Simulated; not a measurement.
# CoSiMn2N4, r2SCAN: a self-consistent calculation at fixed positions

Program: an electronic-structure code (development build), plane waves with its own PAW datasets. The cell is a known structure type with other elements put in, at an estimated volume. It was generated, and needn't be a real material.

## Input

Lengths are in Å, energies in eV and positions fractional. Keys for the starting density, mixing and convergence are left out.

```yaml
crystal:
  lattice:
    - [0.0, 4.60239472, 0.0]
    - [4.60239472, 0.0, 0.0]
    - [2.30119736, 2.30119736, -4.50937479]
  atoms:
    - { symbol: Co, position: [0.0, 0.0, 0.0] }
    - { symbol: Si, position: [0.5, 0.5, 0.0] }
    - { symbol: Mn, position: [0.75, 0.25, 0.5] }
    - { symbol: Mn, position: [0.25, 0.75, 0.5] }
    - { symbol: "N", position: [0.3931, 0.3931, 0.7534] }
    - { symbol: "N", position: [0.6069, 0.1465, 0.2466] }
    - { symbol: "N", position: [0.8535, 0.8535, 0.7534] }
    - { symbol: "N", position: [0.1465, 0.6069, 0.2466] }
kpoints:
  mp_grid: { grid: [5, 5, 4], shift: [0.0, 0.0, 0.0] }
magnetization:
  spin_polarized: false
scf:
  occupations: { method: tetrahedron }
  lower_state_search: "off"
hamiltonian:
  pseudopotentials: { kind: paw }
  xc: r2scan
basis:
  ecutwfc: 500
```

## Result

- Free energy: -15117.3692 eV per cell, -1889.6712 eV per atom (its zero depends on the PAW datasets)
- Valence electrons: 71
- k-points at the start of the run: 33
- Spin: not polarised

Electrons near each atom are the smooth valence density's integral over a sphere (radii in Å: Co 1.39, Si 1.40, Mn 1.40, N 1.02). The spheres may overlap, only waves up to 11 Å⁻¹ are summed, and the values aren't ionic charges.

| Atom | Electrons |
|---|---|
| Co 1 | 16.56 |
| Si 2 | 4.44 |
| Mn 3 | 14.88 |
| Mn 4 | 14.88 |
| N 5 | 4.91 |
| N 6 | 4.91 |
| N 7 | 4.91 |
| N 8 | 4.91 |

Long-wave Fourier components of the smooth valence density, as its integral over the cell times exp(-iG·r), in electrons:

| h k l | d, Å | Re | Im |
|---|---|---|---|
| 0 0 1 | 4.509 | -7.82 | 0.00 |
| 0 1 0 | 4.099 | 10.9 | 0.00 |
| 0 1 1 | 4.099 | 10.9 | 0.00 |
| 1 0 0 | 4.099 | 10.9 | 0.00 |
| 1 0 1 | 4.099 | 10.9 | 0.00 |
| 1 1 1 | 3.254 | -7.23 | 0.00 |
| 1 -1 0 | 3.254 | -7.23 | 0.00 |
| 1 1 0 | 2.639 | 31.2 | 12.1 |
| 1 1 2 | 2.639 | 31.2 | -12.1 |
| 1 -1 1 | 2.639 | 31.2 | 12.1 |
| 1 -1 -1 | 2.639 | 31.2 | -12.1 |
| 0 1 2 | 2.517 | 11.9 | 0.00 |
| 0 1 -1 | 2.517 | 11.9 | 0.00 |
| 1 0 2 | 2.517 | 11.9 | 0.00 |

This state isn't known to be the ground state.
